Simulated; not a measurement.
# NbRu3, PBE: a self-consistent calculation at fixed positions

Program: an electronic-structure code (development build), plane waves with its own PAW datasets. The cell is strained, with displaced atoms. It was generated, and needn't be a real material.

## Input

Lengths are in Å, energies in eV and positions fractional. Keys for the starting density, mixing and convergence are left out.

```yaml
crystal:
  lattice:
    - [3.874159, -0.002112, -0.004258]
    - [-0.002112, 3.891945, -0.000228]
    - [-0.004258, -0.000228, 3.85536]
  atoms:
    - { symbol: Nb, position: [0.030638, 0.040333, 0.932115] }
    - { symbol: Ru, position: [0.966346, 0.517013, 0.483958] }
    - { symbol: Ru, position: [0.465887, 0.003684, 0.511807] }
    - { symbol: Ru, position: [0.544683, 0.548449, 0.024687] }
kpoints:
  mp_grid: { grid: [5, 5, 5], shift: [0.5, 0.5, 0.5] }
magnetization:
  spin_polarized: true
  magnetic_field: 101.89
scf:
  occupations: { method: methfessel_paxton, width: 0.0302 }
hamiltonian:
  pseudopotentials: { kind: paw }
  xc: pbe
basis:
  ecutwfc: 420
```

## Result

- Free energy: -22188.0601 eV per cell, -5547.0150 eV per atom (its zero depends on the PAW datasets)
- Energy extrapolated to zero smearing: -22188.0601 eV per cell
- Valence electrons: 61
- k-points at the start of the run: 63
- Spin: collinear
- Total spin moment of the cell: about 0.2 μB

Electrons near each atom are the smooth valence density's integral over a sphere (radii in Å: Nb 1.40, Ru 1.40). The spheres may overlap, only waves up to 11 Å⁻¹ are summed, and the values aren't ionic charges. The spin moments are the program's own, from other spheres that don't overlap.

| Atom | Electrons | Spin moment, μB |
|---|---|---|
| Nb 1 | 11.77 | 0.01 |
| Ru 2 | 15.50 | 0.08 |
| Ru 3 | 15.54 | 0.06 |
| Ru 4 | 15.46 | 0.07 |

Long-wave Fourier components of the smooth valence density, as its integral over the cell times exp(-iG·r), in electrons:

| h k l | d, Å | Re | Im |
|---|---|---|---|
| 0 1 0 | 3.892 | -2.72 | 2.32 |
| 1 0 0 | 3.874 | -2.77 | 1.54 |
| 0 0 1 | 3.855 | -3.91 | 1.50 |
| 1 -1 0 | 2.747 | -2.09 | -4.31 |
| 1 1 0 | 2.744 | -4.62 | -10.2 |
| 0 1 -1 | 2.739 | -4.20 | -4.84 |
| 0 1 1 | 2.739 | -1.89 | 5.83 |
| 1 0 -1 | 2.736 | -4.13 | -0.90 |
| 1 0 1 | 2.730 | -1.77 | 3.69 |
| 1 -1 -1 | 2.239 | 24.1 | 3.19 |
| 1 1 -1 | 2.237 | 22.5 | -4.47 |
| 1 -1 1 | 2.236 | 23.7 | 5.11 |
| 1 1 1 | 2.234 | 23.0 | -2.50 |
| 0 2 0 | 1.946 | 18.4 | -6.23 |

This state isn't known to be the ground state.
